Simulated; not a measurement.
# SeCa, r2SCAN: a self-consistent calculation at fixed positions

Program: an electronic-structure code (development build), plane waves with its own PAW datasets. The cell is a known structure type with other elements put in, at an estimated volume. It was generated, and needn't be a real material.

## Input

Lengths are in Å, energies in eV and positions fractional. Keys for the starting density, mixing and convergence are left out.

```yaml
crystal:
  lattice:
    - [0.0, 2.853564, 2.853564]
    - [2.853564, 0.0, 2.853564]
    - [2.853564, 2.853564, 0.0]
  atoms:
    - { symbol: Se, position: [0.5, 0.5, 0.5], spin: 0.5 }
    - { symbol: Ca, position: [0.0, 0.0, 0.0], spin: 0.5 }
kpoints:
  mp_grid: { grid: [6, 6, 6], shift: [0.0, 0.0, 0.0] }
magnetization:
  spin_polarized: true
scf:
  occupations: { method: fermi_dirac, width: 0.0886 }
hamiltonian:
  pseudopotentials: { kind: paw }
  xc: r2scan
basis:
  ecutwfc: 500
total_charge: 1.0
```

## Result

- Free energy: -7311.6001 eV per cell, -3655.8000 eV per atom (its zero depends on the PAW datasets)
- Energy extrapolated to zero smearing: -7311.5695 eV per cell
- Valence electrons: 25
- k-points at the start of the run: 16
- Spin: collinear
- Total spin moment of the cell: about 0.8 μB

Electrons near each atom are the smooth valence density's integral over a sphere (radii in Å: Se 1.40, Ca 1.40). The spheres may overlap, only waves up to 11 Å⁻¹ are summed, and the values aren't ionic charges. The spin moments are the program's own, from other spheres that don't overlap.

| Atom | Electrons | Spin moment, μB |
|---|---|---|
| Se 1 | 14.79 | 0.53 |
| Ca 2 | 8.29 | 0.04 |

Long-wave Fourier components of the smooth valence density, as its integral over the cell times exp(-iG·r), in electrons:

| h k l | d, Å | Re | Im |
|---|---|---|---|
| 0 0 1 | 3.295 | -5.47 | 0.00 |
| 0 1 0 | 3.295 | -5.47 | 0.00 |
| 1 0 0 | 3.295 | -5.47 | 0.00 |
| 1 1 1 | 3.295 | -5.47 | 0.00 |
| 0 1 1 | 2.854 | 15.9 | 0.00 |
| 1 0 1 | 2.854 | 15.9 | 0.00 |
| 1 1 0 | 2.854 | 15.9 | 0.00 |
| 0 1 -1 | 2.018 | 11.5 | 0.00 |
| 1 0 -1 | 2.018 | 11.5 | 0.00 |
| 1 1 2 | 2.018 | 11.5 | 0.00 |
| 1 -1 0 | 2.018 | 11.5 | 0.00 |
| 1 2 1 | 2.018 | 11.5 | 0.00 |
| 2 1 1 | 2.018 | 11.5 | 0.00 |
| 0 1 2 | 1.721 | -3.84 | 0.00 |

This state isn't known to be the ground state.
